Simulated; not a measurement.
# I4Tl2Ag2, r2SCAN: a self-consistent calculation at fixed positions

Program: an electronic-structure code (development build), plane waves with its own PAW datasets. The cell is strained, with displaced atoms. It was generated, and needn't be a real material.

## Input

Lengths are in Å, energies in eV and positions fractional. Keys for the starting density, mixing and convergence are left out.

```yaml
crystal:
  lattice:
    - [-4.078715, 4.10369, 3.756254]
    - [4.090721, -4.088058, 3.752305]
    - [4.082822, 4.092164, -3.739234]
  atoms:
    - { symbol: I, position: [0.686829, 0.176619, 0.90088] }
    - { symbol: I, position: [0.18869, 0.332246, 0.512412] }
    - { symbol: I, position: [0.313591, 0.754964, 0.104843] }
    - { symbol: I, position: [0.846623, 0.706322, 0.508517] }
    - { symbol: Tl, position: [0.271025, 0.212505, 0.015863] }
    - { symbol: Tl, position: [0.758474, 0.743822, 0.004786] }
    - { symbol: Ag, position: [0.202816, 0.74707, 0.490396] }
    - { symbol: Ag, position: [0.744731, 0.201545, 0.513668] }
kpoints:
  mp_grid: { grid: [3, 3, 3], shift: [0.5, 0.5, 0.5] }
magnetization:
  spin_polarized: false
scf:
  occupations: { method: methfessel_paxton, width: 0.0136 }
  lower_state_search: "off"
hamiltonian:
  pseudopotentials: { kind: paw }
  xc: r2scan
basis:
  ecutwfc: 500
```

## Result

- Free energy: -68240.5048 eV per cell, -8530.0631 eV per atom (its zero depends on the PAW datasets)
- Energy extrapolated to zero smearing: -68240.5048 eV per cell
- Valence electrons: 132
- k-points at the start of the run: 14
- Spin: not polarised

Electrons near each atom are the smooth valence density's integral over a sphere (radii in Å: I 1.40, Tl 1.40, Ag 1.40). The spheres may overlap, only waves up to 11 Å⁻¹ are summed, and the values aren't ionic charges.

| Atom | Electrons |
|---|---|
| I 1 | 15.12 |
| I 2 | 15.13 |
| I 3 | 15.11 |
| I 4 | 15.23 |
| Tl 5 | 11.17 |
| Tl 6 | 11.17 |
| Ag 7 | 18.14 |
| Ag 8 | 17.91 |

Long-wave Fourier components of the smooth valence density, as its integral over the cell times exp(-iG·r), in electrons:

| h k l | d, Å | Re | Im |
|---|---|---|---|
| 0 0 1 | 5.790 | -18.0 | 0.54 |
| 1 -1 0 | 5.785 | -21.7 | 1.45 |
| 1 0 0 | 5.548 | 5.97 | -0.73 |
| 0 1 0 | 5.538 | 2.57 | 3.87 |
| 0 1 -1 | 5.525 | -4.33 | -3.82 |
| 1 0 -1 | 5.521 | -9.06 | 0.42 |
| 1 -1 1 | 4.098 | 11.9 | -0.41 |
| 1 -1 -1 | 4.087 | 9.66 | 0.76 |
| 1 1 -1 | 3.754 | 2.94 | -9.90 |
| 1 0 1 | 3.300 | -35.4 | 1.47 |
| 0 1 1 | 3.295 | 24.2 | 1.53 |
| 2 -1 0 | 3.294 | 19.5 | -5.60 |
| 1 -2 1 | 3.288 | 47.2 | -7.39 |
| 1 -2 0 | 3.288 | -30.1 | -1.43 |

This state isn't known to be the ground state.
